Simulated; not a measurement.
# S4Pt3Cs2, a composed functional: a self-consistent calculation at fixed positions

Program: an electronic-structure code (development build), plane waves with its own PAW datasets. The cell is a crystal's, with a point defect. It was generated, and needn't be a real material.

## Input

Lengths are in Å, energies in eV and positions fractional. Keys for the starting density, mixing and convergence are left out.

```yaml
crystal:
  lattice:
    - [-5.529935, -0.122701, 3.44771]
    - [5.373823, 0.042301, 3.182392]
    - [0.02526, 6.470465, 3.229493]
  atoms:
    - { symbol: S, position: [0.982917, 0.970251, 0.01184] }
    - { symbol: Pt, position: [0.721792, 0.012667, 0.245729] }
    - { symbol: S, position: [0.312193, 0.991438, 0.751538] }
    - { symbol: S, position: [0.941289, 0.255559, 0.786658] }
    - { symbol: S, position: [0.0168, 0.69653, 0.226759] }
    - { symbol: Pt, position: [0.003424, 0.498364, 0.015063] }
    - { symbol: Pt, position: [0.493842, 0.991658, 0.000829] }
    - { symbol: Cs, position: [0.660295, 0.653762, 0.69737] }
    - { symbol: Cs, position: [0.346345, 0.321616, 0.315937] }
kpoints:
  mp_grid: { grid: [4, 4, 3], shift: [0.5, 0.0, 0.0] }
magnetization:
  spin_polarized: false
scf:
  occupations: { method: methfessel_paxton, width: 0.2281 }
  lower_state_search: "off"
hamiltonian:
  pseudopotentials: { kind: paw }
  xc: { exchange: { slater: 0.66, rpbe: 0.34 }, correlation: vwn5 }
basis:
  ecutwfc: 420
```

## Result

- Free energy: -51853.5522 eV per cell, -5761.5058 eV per atom (its zero depends on the PAW datasets)
- Energy extrapolated to zero smearing: -51853.5595 eV per cell
- Valence electrons: 96
- k-points at the start of the run: 24
- Spin: not polarised

Electrons near each atom are the smooth valence density's integral over a sphere (radii in Å: S 1.32, Pt 1.40, Cs 1.40). The spheres may overlap, only waves up to 11 Å⁻¹ are summed, and the values aren't ionic charges.

| Atom | Electrons |
|---|---|
| S 1 | 5.60 |
| Pt 2 | 17.09 |
| S 3 | 5.31 |
| S 4 | 5.39 |
| S 5 | 5.63 |
| Pt 6 | 17.12 |
| Pt 7 | 17.00 |
| Cs 8 | 6.70 |
| Cs 9 | 6.70 |

Long-wave Fourier components of the smooth valence density, as the integral over the cell of the density times exp(-iG·r), in electrons:

| h k l | d, Å | Re | Im |
|---|---|---|---|
| 0 0 1 | 6.507 | 34.4 | -12.8 |
| 1 -1 0 | 5.445 | -23.6 | 9.79 |
| 1 0 0 | 5.358 | 2.29 | 11.6 |
| 1 0 1 | 5.212 | 16.0 | -0.39 |
| 0 1 0 | 5.109 | 16.2 | -0.25 |
| 0 1 1 | 5.091 | 4.52 | -7.32 |
| 1 -1 -1 | 4.239 | -37.2 | -1.88 |
| 1 -1 1 | 4.115 | -18.0 | 4.56 |
| 1 0 -1 | 3.533 | -1.83 | 1.03 |
| 0 1 -1 | 3.425 | 5.77 | 8.76 |
| 1 0 2 | 3.410 | 7.86 | -12.9 |
| 0 1 2 | 3.408 | -1.59 | 3.10 |
| 1 1 1 | 3.311 | 6.89 | 2.86 |
| 0 0 2 | 3.253 | 0.78 | -2.62 |

This state isn't known to be the ground state.
